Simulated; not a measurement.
# Ge2Au2Y2, PBEsol with spin-orbit coupling: a self-consistent calculation at fixed positions

Program: an electronic-structure code (development build), plane waves with its own PAW datasets. The cell is strained, with displaced atoms. It was generated, and needn't be a real material.

## Input

Lengths are in Å, energies in eV and positions fractional. Keys for the starting density, mixing and convergence are left out.

```yaml
crystal:
  lattice:
    - [2.249651, 3.804093, -0.022343]
    - [-2.181376, 3.764674, -0.003604]
    - [-0.031056, -0.024826, 7.392782]
  atoms:
    - { symbol: Ge, position: [0.356563, 0.301253, 0.810084] }
    - { symbol: Ge, position: [0.690874, 0.654269, 0.351505] }
    - { symbol: Au, position: [0.305275, 0.343094, 0.239708] }
    - { symbol: Au, position: [0.615358, 0.685381, 0.761866] }
    - { symbol: "Y", position: [0.067173, 0.992042, 0.032541] }
    - { symbol: "Y", position: [0.988334, 0.044187, 0.528808] }
kpoints:
  mp_grid: { grid: [5, 5, 3], shift: [0.5, 0.5, 0.0] }
magnetization:
  noncollinear: true
  spin_orbit: true
scf:
  occupations: { method: fermi_dirac }
hamiltonian:
  pseudopotentials: { kind: paw_fr }
  xc: pbesol
basis:
  ecutwfc: 420
```

## Result

- Free energy: -42191.0100 eV per cell, -7031.8350 eV per atom (its zero depends on the PAW datasets)
- Energy extrapolated to zero smearing: -42190.9916 eV per cell
- Valence electrons: 88
- k-points at the start of the run: 38
- Spin: spinor wavefunctions, with every site's spin moment under 0.01 μB

Electrons near each atom are the smooth valence density's integral over a sphere (radii in Å: Ge 1.40, Au 1.40, Y 1.40). The spheres may overlap, only waves up to 11 Å⁻¹ are summed, and the values aren't ionic charges.

| Atom | Electrons |
|---|---|
| Ge 1 | 13.26 |
| Ge 2 | 13.14 |
| Au 3 | 18.02 |
| Au 4 | 18.10 |
| Y 5 | 8.93 |
| Y 6 | 8.95 |

Long-wave Fourier components of the smooth valence density, as the integral over the cell of the density times exp(-iG·r), in electrons:

| h k l | d, Å | Re | Im |
|---|---|---|---|
| 0 0 1 | 7.393 | -0.57 | 1.39 |
| 1 0 0 | 3.853 | -13.3 | -4.57 |
| 0 1 0 | 3.794 | -9.85 | -1.68 |
| 1 1 0 | 3.784 | -12.1 | -5.71 |
| 0 0 2 | 3.696 | -26.0 | 13.1 |
| 1 0 -1 | 3.432 | 4.33 | -3.58 |
| 1 0 1 | 3.402 | -7.62 | -20.1 |
| 0 1 1 | 3.381 | -4.57 | -3.11 |
| 1 1 -1 | 3.377 | -7.17 | 4.14 |
| 0 1 -1 | 3.370 | 7.82 | -10.1 |
| 1 1 1 | 3.359 | 7.56 | 10.1 |
| 1 0 -2 | 2.682 | 30.4 | 15.2 |
| 1 0 2 | 2.653 | 17.9 | -6.64 |
| 1 1 -2 | 2.653 | 18.7 | 6.94 |

This state isn't known to be the ground state.
